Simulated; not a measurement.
# O6Ba2Sb2, a composed functional: a self-consistent calculation at fixed positions

Program: an electronic-structure code (development build), plane waves with its own PAW datasets. The cell is a known structure type with other elements put in, at an estimated volume, with no exact symmetry. It was generated, and needn't be a real material.

## Input

Lengths are in Å, energies in eV and positions fractional. Keys for the starting density, mixing and convergence are left out.

```yaml
crystal:
  lattice:
    - [4.62015921, 0.01384699, -0.01916139]
    - [0.01776292, 5.8609716, -0.01964397]
    - [-2.0283768, -0.02852141, 6.8679937]
  atoms:
    - { symbol: O, position: [0.178806, 0.020022, 0.323414] }
    - { symbol: O, position: [0.806859, 0.507314, 0.688175] }
    - { symbol: O, position: [0.788892, 0.981818, 0.683437] }
    - { symbol: O, position: [0.171639, 0.480171, 0.335219] }
    - { symbol: O, position: [0.657985, 0.239935, 0.10159] }
    - { symbol: O, position: [0.378727, 0.74342, 0.891392] }
    - { symbol: Ba, position: [0.306511, 0.235181, 0.699121] }
    - { symbol: Ba, position: [0.658312, 0.769074, 0.298117] }
    - { symbol: Sb, position: [0.088311, 0.251018, 0.147937] }
    - { symbol: Sb, position: [0.927045, 0.771823, 0.847836] }
kpoints:
  mp_grid: { grid: [4, 3, 3], shift: [0.0, 0.5, 0.0] }
magnetization:
  spin_polarized: false
scf:
  occupations: { method: fermi_dirac }
  lower_state_search: "off"
hamiltonian:
  pseudopotentials: { kind: paw }
  xc: { exchange: { slater: 0.47, rpw86: 0.53 }, correlation: lyp }
basis:
  ecutwfc: 420
```

## Result

- Free energy: -27921.5033 eV per cell, -2792.1503 eV per atom (its zero depends on the PAW datasets)
- Energy extrapolated to zero smearing: -27921.4430 eV per cell
- Valence electrons: 86
- k-points at the start of the run: 19
- Spin: not polarised

Electrons near each atom are the smooth valence density's integral over a sphere (radii in Å: O 0.95, Ba 1.40, Sb 1.40). The spheres may overlap, only waves up to 11 Å⁻¹ are summed, and the values aren't ionic charges.

| Atom | Electrons |
|---|---|
| O 1 | 5.74 |
| O 2 | 5.62 |
| O 3 | 5.84 |
| O 4 | 5.67 |
| O 5 | 5.60 |
| O 6 | 5.54 |
| Ba 7 | 7.33 |
| Ba 8 | 7.32 |
| Sb 9 | 14.00 |
| Sb 10 | 14.10 |

Long-wave Fourier components of the smooth valence density, as its integral over the cell times exp(-iG·r), in electrons:

| h k l | d, Å | Re | Im |
|---|---|---|---|
| 0 0 1 | 6.859 | 9.62 | 0.82 |
| 0 1 0 | 5.861 | 3.19 | -0.70 |
| 0 1 -1 | 4.470 | 16.3 | -0.58 |
| 0 1 1 | 4.441 | -14.6 | 0.42 |
| 1 0 0 | 4.426 | 15.5 | -0.10 |
| 1 0 -1 | 4.328 | 15.8 | 1.30 |
| 1 1 0 | 3.538 | -11.7 | -0.59 |
| 1 -1 0 | 3.525 | 11.6 | 2.85 |
| 1 1 -1 | 3.495 | 18.9 | -0.98 |
| 1 -1 -1 | 3.468 | -16.6 | -0.35 |
| 0 0 2 | 3.430 | -22.5 | 0.98 |
| 1 0 1 | 3.311 | -9.19 | 0.18 |
| 1 0 -2 | 3.191 | -15.8 | -1.56 |
| 0 1 -2 | 2.969 | 26.2 | -0.97 |

This state isn't known to be the ground state.
